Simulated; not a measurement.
# Cl8Cs2Au2, r2SCAN: a self-consistent calculation at fixed positions

Program: an electronic-structure code (development build), plane waves with its own PAW datasets. The cell is a known structure type with other elements put in, then strained and with its atoms displaced. It was generated, and needn't be a real material.

## Input

Lengths are in Å, energies in eV and positions fractional. Keys for the starting density, mixing and convergence are left out.

```yaml
crystal:
  lattice:
    - [0.066838, 6.119008, 0.056921]
    - [1.294031, -2.985344, 6.061095]
    - [9.611996, 0.110528, 0.003492]
  atoms:
    - { symbol: Cl, position: [0.311611, 0.03984, 0.150893] }
    - { symbol: Cl, position: [0.768154, 0.972941, 0.355942] }
    - { symbol: Cl, position: [0.678522, 0.955072, 0.868056] }
    - { symbol: Cl, position: [0.221178, 0.037402, 0.645069] }
    - { symbol: Cs, position: [0.720047, 0.493464, 0.750714] }
    - { symbol: Cs, position: [0.280176, 0.511451, 0.247939] }
    - { symbol: Cl, position: [0.177249, 0.371375, 0.93379] }
    - { symbol: Cl, position: [0.290303, 0.621733, 0.571113] }
    - { symbol: Cl, position: [0.839519, 0.629057, 0.065921] }
    - { symbol: Cl, position: [0.708473, 0.375288, 0.427824] }
    - { symbol: Au, position: [0.002663, 0.994242, 0.998315] }
    - { symbol: Au, position: [0.512533, 0.014678, 0.503184] }
kpoints:
  mp_grid: { grid: [3, 3, 2], shift: [0.0, 0.0, 0.0] }
magnetization:
  spin_polarized: false
scf:
  occupations: { method: fermi_dirac }
  lower_state_search: "off"
hamiltonian:
  pseudopotentials: { kind: paw }
  xc: r2scan
basis:
  ecutwfc: 500
```

## Result

- Free energy: -46380.5572 eV per cell, -3865.0464 eV per atom (its zero depends on the PAW datasets)
- Energy extrapolated to zero smearing: -46380.5571 eV per cell
- Valence electrons: 112
- k-points at the start of the run: 10
- Spin: not polarised

Electrons near each atom are the smooth valence density's integral over a sphere (radii in Å: Cl 1.28, Cs 1.40, Au 1.40). The spheres may overlap, only waves up to 11 Å⁻¹ are summed, and the values aren't ionic charges.

| Atom | Electrons |
|---|---|
| Cl 1 | 6.19 |
| Cl 2 | 6.28 |
| Cl 3 | 6.21 |
| Cl 4 | 6.24 |
| Cs 5 | 6.70 |
| Cs 6 | 6.70 |
| Cl 7 | 6.25 |
| Cl 8 | 6.20 |
| Cl 9 | 6.30 |
| Cl 10 | 6.30 |
| Au 11 | 17.99 |
| Au 12 | 18.06 |

Long-wave Fourier components of the smooth valence density, as its integral over the cell times exp(-iG·r), in electrons:

| h k l | d, Å | Re | Im |
|---|---|---|---|
| 0 0 1 | 9.390 | 0.52 | 0.06 |
| 0 1 0 | 6.088 | 26.2 | -0.98 |
| 0 1 1 | 5.692 | 0.23 | 2.55 |
| 1 0 0 | 5.508 | -2.59 | 0.54 |
| 1 -1 0 | 5.425 | 1.53 | -0.92 |
| 1 0 1 | 5.003 | 32.4 | -1.51 |
| 1 -1 -1 | 4.867 | 32.4 | -1.21 |
| 0 0 2 | 4.695 | 28.4 | -0.08 |
| 0 1 -1 | 4.674 | 0.10 | 2.46 |
| 1 -1 1 | 4.544 | 36.5 | 0.28 |
| 1 0 -1 | 4.534 | 34.9 | -1.28 |
| 0 1 2 | 4.172 | 31.5 | -0.49 |
| 1 0 2 | 3.790 | -14.3 | 1.60 |
| 1 -1 -2 | 3.698 | 14.2 | -0.33 |

This state isn't known to be the ground state.
